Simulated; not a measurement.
# ScRh, PBE with spin-orbit coupling: a self-consistent calculation at fixed positions

Program: an electronic-structure code (development build), plane waves with its own PAW datasets. The cell matches entry 2310892 of the Crystallography Open Database, at 1.041 times its volume per atom.

## Input

Lengths are in Å, energies in eV and positions fractional. Keys for the starting density, mixing and convergence are left out.

```yaml
crystal:
  lattice:
    - [3.24728683, 0.0, 0.0]
    - [0.0, 3.24728683, 0.0]
    - [0.0, 0.0, 3.24728683]
  atoms:
    - { symbol: Sc, position: [0.5, 0.5, 0.5] }
    - { symbol: Rh, position: [0.0, 0.0, 0.0], spin: 1, spin_axis: [0.0, 0.0, 1.0] }
kpoints:
  mp_grid: { grid: [6, 6, 6], shift: [0.0, 0.0, 0.0] }
magnetization:
  noncollinear: true
  spin_orbit: true
scf:
  occupations: { method: fermi_dirac }
hamiltonian:
  pseudopotentials: { kind: paw_fr }
  xc: pbe
basis:
  ecutwfc: 420
```

## Result

- Free energy: -8542.5004 eV per cell, -4271.2502 eV per atom (its zero depends on the PAW datasets)
- Energy extrapolated to zero smearing: -8542.4750 eV per cell
- Valence electrons: 28
- k-points at the start of the run: 40
- Spin: spinor wavefunctions, with every site's spin moment under 0.01 μB

Electrons near each atom are the smooth valence density's integral over a sphere (radii in Å: Sc 1.40, Rh 1.40). The spheres may overlap, only waves up to 11 Å⁻¹ are summed, and the values aren't ionic charges.

| Atom | Electrons |
|---|---|
| Sc 1 | 9.70 |
| Rh 2 | 16.24 |

Long-wave Fourier components of the smooth valence density, as its integral over the cell times exp(-iG·r), in electrons:

| h k l | d, Å | Re | Im |
|---|---|---|---|
| 0 0 1 | 3.247 | 4.68 | 0.00 |
| 0 1 0 | 3.247 | 4.68 | 0.00 |
| 1 0 0 | 3.247 | 4.68 | 0.00 |
| 0 1 1 | 2.296 | 12.9 | 0.00 |
| 0 1 -1 | 2.296 | 12.9 | 0.00 |
| 1 0 1 | 2.296 | 12.9 | 0.00 |
| 1 0 -1 | 2.296 | 12.9 | 0.00 |
| 1 1 0 | 2.296 | 12.9 | 0.00 |
| 1 -1 0 | 2.296 | 12.9 | 0.00 |
| 1 1 1 | 1.875 | 2.23 | 0.00 |
| 1 1 -1 | 1.875 | 2.23 | 0.00 |
| 1 -1 1 | 1.875 | 2.23 | 0.00 |
| 1 -1 -1 | 1.875 | 2.23 | 0.00 |
| 0 0 2 | 1.624 | 7.36 | 0.00 |

This state isn't known to be the ground state.
